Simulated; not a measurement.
# Ni2P2Eu, a composed functional: a self-consistent calculation at fixed positions

Program: an electronic-structure code (development build), plane waves with its own PAW datasets. The cell is a crystal's, with a point defect. It was generated, and needn't be a real material.

## Input

Lengths are in Å, energies in eV and positions fractional. Keys for the starting density, mixing and convergence are left out.

```yaml
crystal:
  lattice:
    - [0.025355, 3.972402, 0.059464]
    - [4.016987, 0.025355, -0.056735]
    - [2.089381, 1.927387, -4.942743]
  atoms:
    - { symbol: Ni, position: [0.410095, 0.374168, 0.228979] }
    - { symbol: P, position: [0.619266, 0.666834, 0.742666] }
    - { symbol: Ni, position: [0.738124, 0.232046, 0.502924] }
    - { symbol: P, position: [0.216048, 0.737355, 0.539717] }
    - { symbol: Eu, position: [0.98779, 0.001771, 0.998105] }
kpoints:
  mp_grid: { grid: [5, 5, 4], shift: [0.0, 0.5, 0.0] }
magnetization:
  spin_polarized: false
scf:
  occupations: { method: fermi_dirac, width: 0.1173 }
  lower_state_search: "off"
hamiltonian:
  pseudopotentials: { kind: paw }
  xc: { exchange: b88, correlation: pbe }
basis:
  ecutwfc: 420
```

## Result

- Free energy: -22004.3497 eV per cell, -4400.8699 eV per atom (its zero depends on the PAW datasets)
- Energy extrapolated to zero smearing: -22003.8043 eV per cell
- Valence electrons: 63
- k-points at the start of the run: 51
- Spin: not polarised

Electrons near each atom are the smooth valence density's integral over a sphere (radii in Å: Ni 1.38, P 1.39, Eu 1.40). The spheres may overlap, only waves up to 11 Å⁻¹ are summed, and the values aren't ionic charges.

| Atom | Electrons |
|---|---|
| Ni 1 | 17.75 |
| P 2 | 5.14 |
| Ni 3 | 17.91 |
| P 4 | 4.77 |
| Eu 5 | 14.80 |

Long-wave Fourier components of the smooth valence density, as the integral over the cell of the density times exp(-iG·r), in electrons:

| h k l | d, Å | Re | Im |
|---|---|---|---|
| 0 0 1 | 4.941 | -4.08 | -11.3 |
| 0 1 1 | 3.757 | -4.56 | 20.0 |
| 1 0 0 | 3.723 | -3.67 | 7.05 |
| 0 1 0 | 3.684 | 1.06 | -20.8 |
| 1 0 1 | 3.647 | 1.02 | -1.86 |
| 1 1 1 | 2.842 | 9.17 | -3.02 |
| 1 -1 0 | 2.805 | 8.53 | -1.39 |
| 0 1 2 | 2.583 | 16.6 | -1.34 |
| 1 0 -1 | 2.573 | 15.0 | -21.5 |
| 0 1 -1 | 2.512 | 15.2 | 1.73 |
| 1 0 2 | 2.499 | 16.4 | 20.5 |
| 1 -1 -1 | 2.483 | 25.7 | 11.2 |
| 0 0 2 | 2.470 | 8.06 | -4.08 |
| 1 1 0 | 2.465 | 23.2 | 14.1 |

This state isn't known to be the ground state. Spin polarisation was switched off, and a magnetic state may lie much lower.
